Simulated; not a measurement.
# Re2Ga2Si2, r2SCAN0: a self-consistent calculation at fixed positions

Program: an electronic-structure code (development build), plane waves with its own PAW datasets. The cell is strained, with displaced atoms. It was generated, and needn't be a real material.

## Input

Lengths are in Å, energies in eV and positions fractional. Keys for the starting density, mixing and convergence are left out.

```yaml
crystal:
  lattice:
    - [3.263037, 0.000739, -4.7e-05]
    - [0.000739, 3.267913, -0.001367]
    - [-0.000118, -0.003446, 8.226515]
  atoms:
    - { symbol: Re, position: [0.771294, 0.84885, 0.726564], spin: 2.0 }
    - { symbol: Re, position: [0.283437, 0.285092, 0.286612], spin: 2.0 }
    - { symbol: Ga, position: [0.19029, 0.311919, 0.918997], spin: 0.0 }
    - { symbol: Ga, position: [0.779625, 0.749646, 0.08045], spin: 0.0 }
    - { symbol: Si, position: [0.783987, 0.774373, 0.418109], spin: 0.0 }
    - { symbol: Si, position: [0.279442, 0.283958, 0.57269], spin: 0.0 }
kpoints:
  mp_grid: { grid: [3, 3, 1], shift: [0, 0, 0] }
magnetization:
  spin_polarized: true
scf:
  occupations: { method: cold, width: 0.027 }
hamiltonian:
  pseudopotentials: { kind: paw }
  xc: r2scan0
basis:
  ecutwfc: 500
```

## Result

The hybrid ran on the mesh above. Its free energy and density were then corrected to a 6×6×3 mesh, by adding the change that an r2SCAN run showed between the two meshes.

- Free energy: -30611.0081 eV per cell, -5101.8347 eV per atom (its zero depends on the PAW datasets)
- Valence electrons: 64
- k-points at the start of the run: 5
- Spin: collinear, with every site's spin moment under 0.01 μB

Electrons near each atom are the smooth valence density's integral over a sphere (radii in Å: Re 1.40, Ga 1.40, Si 1.40). The spheres may overlap, only waves up to 11 Å⁻¹ are summed, and the values aren't ionic charges.

| Atom | Electrons |
|---|---|
| Re 1 | 13.74 |
| Re 2 | 13.85 |
| Ga 3 | 12.25 |
| Ga 4 | 12.17 |
| Si 5 | 3.91 |
| Si 6 | 3.91 |

Long-wave Fourier components of the smooth valence density, as its integral over the cell times exp(-iG·r), in electrons:

| h k l | d, Å | Re | Im |
|---|---|---|---|
| 0 0 1 | 8.226 | 10.2 | 0.10 |
| 0 0 2 | 4.113 | -6.55 | 1.85 |
| 0 1 0 | 3.268 | -0.39 | -0.78 |
| 1 0 0 | 3.263 | 4.62 | 0.58 |
| 0 1 -1 | 3.038 | 1.81 | -3.28 |
| 0 1 1 | 3.036 | -8.44 | 6.31 |
| 1 0 -1 | 3.033 | 11.3 | -2.31 |
| 1 0 1 | 3.033 | -2.03 | 4.56 |
| 0 0 3 | 2.742 | 8.66 | -1.03 |
| 0 1 -2 | 2.560 | -21.3 | 5.30 |
| 0 1 2 | 2.558 | 13.1 | -3.35 |
| 1 0 -2 | 2.556 | -14.7 | -0.85 |
| 1 0 2 | 2.556 | 20.3 | 0.32 |
| 1 1 0 | 2.310 | -25.4 | 8.15 |

This state isn't known to be the ground state.
